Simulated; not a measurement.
# Cs4Ti2Rb2F12, PBE +U: a self-consistent calculation at fixed positions

Program: an electronic-structure code (development build), plane waves with its own PAW datasets. The cell is a known structure type with other elements put in, then strained and with its atoms displaced. It was generated, and needn't be a real material.

## Input

Lengths are in Å, energies in eV and positions fractional. Keys for the starting density, mixing and convergence are left out.

```yaml
crystal:
  lattice:
    - [-4.615034, 9.170815, 4.858396]
    - [4.632011, 0.131182, 4.613009]
    - [4.654878, 4.551172, 0.108314]
  atoms:
    - { symbol: Cs, position: [0.105656, 0.355291, 0.259929] }
    - { symbol: Cs, position: [0.636371, 0.87947, 0.251737] }
    - { symbol: Cs, position: [0.369726, 0.131959, 0.749514] }
    - { symbol: Cs, position: [0.883335, 0.613134, 0.763626] }
    - { symbol: Ti, position: [0.001044, 0.97055, 0.026716], spin: 1.0 }
    - { symbol: Ti, position: [0.485821, 0.502816, 0.004481], spin: -1.0 }
    - { symbol: Rb, position: [0.248222, 0.749164, 0.516844] }
    - { symbol: Rb, position: [0.731834, 0.248971, 0.507512] }
    - { symbol: F, position: [0.386303, 0.596662, 0.205553] }
    - { symbol: F, position: [0.893199, 0.084173, 0.233278] }
    - { symbol: F, position: [0.121367, 0.925309, 0.193188] }
    - { symbol: F, position: [0.617111, 0.405184, 0.21667] }
    - { symbol: F, position: [0.107253, 0.863005, 0.805283] }
    - { symbol: F, position: [0.617604, 0.374381, 0.780429] }
    - { symbol: F, position: [0.394903, 0.602238, 0.803336] }
    - { symbol: F, position: [0.8808, 0.123486, 0.768233] }
    - { symbol: F, position: [0.114008, 0.329496, 0.790174] }
    - { symbol: F, position: [0.610053, 0.823853, 0.780909] }
    - { symbol: F, position: [0.404739, 0.19231, 0.215923] }
    - { symbol: F, position: [0.895412, 0.696451, 0.203344] }
kpoints:
  mp_grid: { grid: [2, 4, 4], shift: [0.0, 0.5, 0.0] }
magnetization:
  spin_polarized: true
scf:
  occupations: { method: fermi_dirac }
hamiltonian:
  pseudopotentials: { kind: paw }
  xc: pbe
  hubbard:
    sites: [{ species: Ti, l: d, u_eff: 2.85 }]
    projectors: all-electron-ortho-atomic
basis:
  ecutwfc: 420
```

## Result

- Free energy: -43939.5671 eV per cell, -2196.9784 eV per atom (its zero depends on the PAW datasets)
- Energy extrapolated to zero smearing: -43939.5667 eV per cell
- Valence electrons: 162
- k-points at the start of the run: 16
- Spin: collinear
- Total spin moment of the cell: about 0.0 μB

Electrons near each atom are the smooth valence density's integral over a sphere (radii in Å: Cs 1.40, Ti 1.40, Rb 1.40, F 0.96). The spheres may overlap, only waves up to 11 Å⁻¹ are summed, and the values aren't ionic charges. The spin moments are the program's own, from other spheres that don't overlap.

| Atom | Electrons | Spin moment, μB |
|---|---|---|
| Cs 1 | 6.70 | 0.00 |
| Cs 2 | 6.70 | 0.00 |
| Cs 3 | 6.70 | 0.00 |
| Cs 4 | 6.69 | 0.00 |
| Ti 5 | 11.72 | 0.63 |
| Ti 6 | 12.27 | -0.61 |
| Rb 7 | 7.54 | 0.00 |
| Rb 8 | 7.61 | 0.00 |
| F 9 | 6.77 | -0.02 |
| F 10 | 6.72 | 0.01 |
| F 11 | 6.75 | 0.00 |
| F 12 | 6.71 | 0.00 |
| F 13 | 6.73 | 0.01 |
| F 14 | 6.70 | 0.00 |
| F 15 | 6.81 | 0.01 |
| F 16 | 6.68 | 0.00 |
| F 17 | 6.70 | 0.00 |
| F 18 | 6.71 | -0.01 |
| F 19 | 6.78 | -0.02 |
| F 20 | 6.78 | -0.01 |

Long-wave Fourier components of the smooth valence density, as its integral over the cell times exp(-iG·r), in electrons:

| h k l | d, Å | Re | Im |
|---|---|---|---|
| 1 0 0 | 10.782 | 0.30 | 0.31 |
| 0 1 1 | 5.612 | -1.70 | 1.03 |
| 0 1 0 | 5.475 | -0.21 | 0.15 |
| 1 0 1 | 5.424 | 1.48 | -4.78 |
| 1 1 1 | 5.405 | 21.6 | -0.01 |
| 2 0 0 | 5.391 | 20.6 | -0.85 |
| 0 0 1 | 5.235 | 24.6 | -0.67 |
| 1 -1 0 | 5.200 | 22.5 | -1.54 |
| 1 -1 -1 | 4.639 | 36.9 | 5.93 |
| 1 1 0 | 4.616 | 37.6 | 4.93 |
| 2 0 1 | 4.531 | 36.6 | -1.82 |
| 2 1 1 | 4.306 | -5.04 | -1.18 |
| 1 0 -1 | 4.219 | 0.28 | -1.58 |
| 2 -1 0 | 4.159 | -0.16 | -3.73 |

This state isn't known to be the ground state.
